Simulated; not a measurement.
# Ni2Si2Np, r2SCAN: a self-consistent calculation at fixed positions

Program: an electronic-structure code (development build), plane waves with its own PAW datasets. The cell matches entry 1538026 of the Crystallography Open Database, at 1.018 times its volume per atom.

## Input

Lengths are in Å, energies in eV and positions fractional. Keys for the starting density, mixing and convergence are left out.

```yaml
crystal:
  lattice:
    - [0.0, 3.958247, 0.0]
    - [3.958247, 0.0, 0.0]
    - [1.979123, 1.979123, -4.760961]
  atoms:
    - { symbol: Ni, position: [0.75, 0.25, 0.5] }
    - { symbol: Ni, position: [0.25, 0.75, 0.5] }
    - { symbol: Si, position: [0.375, 0.375, 0.25] }
    - { symbol: Si, position: [0.625, 0.625, 0.75] }
    - { symbol: Np, position: [0.0, 0.0, 0.0] }
kpoints:
  mp_grid: { grid: [5, 5, 4], shift: [0.0, 0.0, 0.5] }
magnetization:
  spin_polarized: false
scf:
  occupations: { method: fermi_dirac, width: 0.0274 }
  lower_state_search: standard
hamiltonian:
  pseudopotentials: { kind: paw }
  xc: r2scan
basis:
  ecutwfc: 500
```

## Result

- Free energy: -27542.5983 eV per cell, -5508.5197 eV per atom (its zero depends on the PAW datasets)
- Energy extrapolated to zero smearing: -27542.5920 eV per cell
- Valence electrons: 59
- k-points at the start of the run: 30
- Spin: not polarised

Electrons near each atom are the smooth valence density's integral over a sphere (radii in Å: Ni 1.38, Si 1.40, Np 1.40). The spheres may overlap, only waves up to 11 Å⁻¹ are summed, and the values aren't ionic charges.

| Atom | Electrons |
|---|---|
| Ni 1 | 18.07 |
| Ni 2 | 18.07 |
| Si 3 | 3.82 |
| Si 4 | 3.82 |
| Np 5 | 12.02 |

Long-wave Fourier components of the smooth valence density, as the integral over the cell of the density times exp(-iG·r), in electrons:

| h k l | d, Å | Re | Im |
|---|---|---|---|
| 0 0 1 | 4.761 | -21.5 | 0.00 |
| 0 1 0 | 3.655 | 5.81 | 0.00 |
| 1 0 0 | 3.655 | 5.81 | 0.00 |
| 0 1 1 | 3.655 | 5.81 | 0.00 |
| 1 0 1 | 3.655 | 5.81 | 0.00 |
| 1 1 1 | 2.799 | -18.9 | 0.00 |
| 1 -1 0 | 2.799 | -18.9 | 0.00 |
| 0 1 2 | 2.476 | 5.34 | 0.00 |
| 0 1 -1 | 2.476 | 5.34 | 0.00 |
| 1 0 2 | 2.476 | 5.34 | 0.00 |
| 1 0 -1 | 2.476 | 5.34 | 0.00 |
| 1 1 0 | 2.413 | 28.5 | 0.00 |
| 1 1 2 | 2.413 | 28.5 | 0.00 |
| 1 -1 1 | 2.413 | 28.5 | 0.00 |

This state isn't known to be the ground state. Spin polarisation was switched off, and a magnetic state may lie much lower.
